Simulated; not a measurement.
# S8Cd2Al4, PBE: a self-consistent calculation at fixed positions

Program: an electronic-structure code (development build), plane waves with its own PAW datasets. The cell is strained, with displaced atoms. It was generated, and needn't be a real material.

## Input

Lengths are in Å, energies in eV and positions fractional. Keys for the starting density, mixing and convergence are left out.

```yaml
crystal:
  lattice:
    - [-2.735672, 2.966841, 5.074909]
    - [5.536951, -0.130686, 0.105831]
    - [2.4743, 8.402179, -4.947146]
  atoms:
    - { symbol: S, position: [0.315271, 0.379208, 0.055793] }
    - { symbol: S, position: [0.805153, 0.375851, 0.554871] }
    - { symbol: S, position: [0.178808, 0.111897, 0.43956] }
    - { symbol: S, position: [0.683771, 0.118639, 0.938241] }
    - { symbol: S, position: [0.074473, 0.874068, 0.817344] }
    - { symbol: S, position: [0.57521, 0.874561, 0.317254] }
    - { symbol: S, position: [0.422938, 0.630717, 0.687701] }
    - { symbol: S, position: [0.932623, 0.630492, 0.192461] }
    - { symbol: Cd, position: [0.255897, 0.504036, 0.247707] }
    - { symbol: Cd, position: [0.746037, 0.498559, 0.74554] }
    - { symbol: Al, position: [0.122289, 0.246606, 0.630248] }
    - { symbol: Al, position: [0.615703, 0.238019, 0.124808] }
    - { symbol: Al, position: [0.996521, 0.990352, 0.001564] }
    - { symbol: Al, position: [0.499835, 0.003798, 0.500497] }
kpoints:
  mp_grid: { grid: [3, 4, 2], shift: [0.0, 0.5, 0.5] }
magnetization:
  spin_polarized: false
scf:
  occupations: { method: fermi_dirac }
  lower_state_search: "off"
hamiltonian:
  pseudopotentials: { kind: paw }
  xc: pbe
basis:
  ecutwfc: 420
```

## Result

- Free energy: -25887.3834 eV per cell, -1849.0988 eV per atom (its zero depends on the PAW datasets)
- Energy extrapolated to zero smearing: -25887.3834 eV per cell
- Valence electrons: 100
- k-points at the start of the run: 12
- Spin: not polarised

Electrons near each atom are the smooth valence density's integral over a sphere (radii in Å: S 1.32, Cd 1.40, Al 1.40). The spheres may overlap, only waves up to 11 Å⁻¹ are summed, and the values aren't ionic charges.

| Atom | Electrons |
|---|---|
| S 1 | 5.45 |
| S 2 | 5.47 |
| S 3 | 5.40 |
| S 4 | 5.43 |
| S 5 | 5.42 |
| S 6 | 5.43 |
| S 7 | 5.39 |
| S 8 | 5.36 |
| Cd 9 | 19.01 |
| Cd 10 | 19.00 |
| Al 11 | 2.13 |
| Al 12 | 2.15 |
| Al 13 | 2.17 |
| Al 14 | 2.22 |

Long-wave Fourier components of the smooth valence density, as its integral over the cell times exp(-iG·r), in electrons:

| h k l | d, Å | Re | Im |
|---|---|---|---|
| 0 0 1 | 9.819 | -0.38 | -0.03 |
| 1 0 0 | 5.891 | -1.16 | -0.09 |
| 1 0 -1 | 5.092 | 32.2 | -1.01 |
| 1 0 1 | 5.012 | -29.8 | 1.46 |
| 0 1 0 | 4.941 | -30.2 | -1.80 |
| 0 0 2 | 4.909 | -29.9 | -3.26 |
| 1 -1 0 | 4.888 | 0.25 | -0.22 |
| 0 1 1 | 4.796 | 0.89 | -0.06 |
| 1 -1 -1 | 4.781 | -30.1 | -1.09 |
| 0 1 -1 | 4.110 | -0.51 | -0.04 |
| 1 -1 1 | 4.059 | 31.2 | 0.10 |
| 1 -1 -2 | 3.881 | 0.07 | -0.18 |
| 0 1 2 | 3.871 | 30.6 | 0.73 |
| 1 0 -2 | 3.805 | 0.50 | -0.11 |

This state isn't known to be the ground state.
